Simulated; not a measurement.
# Ni5Th, PBEsol: a self-consistent calculation at fixed positions

Program: an electronic-structure code (development build), plane waves with its own PAW datasets. The cell is strained, with displaced atoms. It was generated, and needn't be a real material.

## Input

Lengths are in Å, energies in eV and positions fractional. Keys for the starting density, mixing and convergence are left out.

```yaml
crystal:
  lattice:
    - [4.988744, -0.042964, 0.068047]
    - [-2.53158, 4.40883, -0.028543]
    - [0.054903, 0.005106, 3.957009]
  atoms:
    - { symbol: Ni, position: [0.356731, 0.659406, 0.029172] }
    - { symbol: Ni, position: [0.700734, 0.355368, 0.027257] }
    - { symbol: Th, position: [0.027563, 0.035616, 0.00389] }
    - { symbol: Ni, position: [0.463297, 0.959082, 0.49528] }
    - { symbol: Ni, position: [0.491428, 0.503061, 0.487599] }
    - { symbol: Ni, position: [0.992266, 0.451488, 0.471945] }
kpoints:
  mp_grid: { grid: [4, 4, 5], shift: [0.0, 0.5, 0.0] }
magnetization:
  spin_polarized: false
scf:
  occupations: { method: cold, width: 0.0758 }
  lower_state_search: "off"
hamiltonian:
  pseudopotentials: { kind: paw }
  xc: pbesol
basis:
  ecutwfc: 420
```

## Result

- Free energy: -42082.4404 eV per cell, -7013.7401 eV per atom (its zero depends on the PAW datasets)
- Energy extrapolated to zero smearing: -42082.4428 eV per cell
- Valence electrons: 102
- k-points at the start of the run: 40
- Spin: not polarised

Electrons near each atom are the smooth valence density's integral over a sphere (radii in Å: Ni 1.38, Th 1.40). The spheres may overlap, only waves up to 11 Å⁻¹ are summed, and the values aren't ionic charges.

| Atom | Electrons |
|---|---|
| Ni 1 | 18.05 |
| Ni 2 | 17.89 |
| Th 3 | 8.61 |
| Ni 4 | 17.82 |
| Ni 5 | 17.93 |
| Ni 6 | 17.97 |

Long-wave Fourier components of the smooth valence density, as the integral over the cell of the density times exp(-iG·r), in electrons:

| h k l | d, Å | Re | Im |
|---|---|---|---|
| 0 1 0 | 4.387 | -26.9 | -1.14 |
| 1 -1 0 | 4.368 | -22.3 | 7.77 |
| 1 0 0 | 4.304 | -23.0 | -2.18 |
| 0 0 1 | 3.956 | -9.28 | -9.84 |
| 1 -1 1 | 2.966 | 5.98 | 0.70 |
| 1 0 1 | 2.950 | 4.85 | 6.02 |
| 0 1 1 | 2.942 | 0.96 | 5.74 |
| 0 1 -1 | 2.934 | 1.66 | -5.41 |
| 1 -1 -1 | 2.900 | 3.53 | -6.56 |
| 1 0 -1 | 2.877 | 4.22 | 3.57 |
| 1 -2 0 | 2.542 | 13.0 | -5.74 |
| 1 1 0 | 2.504 | 15.8 | -16.0 |
| 2 -1 0 | 2.493 | 13.5 | -4.43 |
| 0 2 0 | 2.193 | 24.1 | 11.6 |

This state isn't known to be the ground state. Spin polarisation was switched off, and a magnetic state may lie much lower.
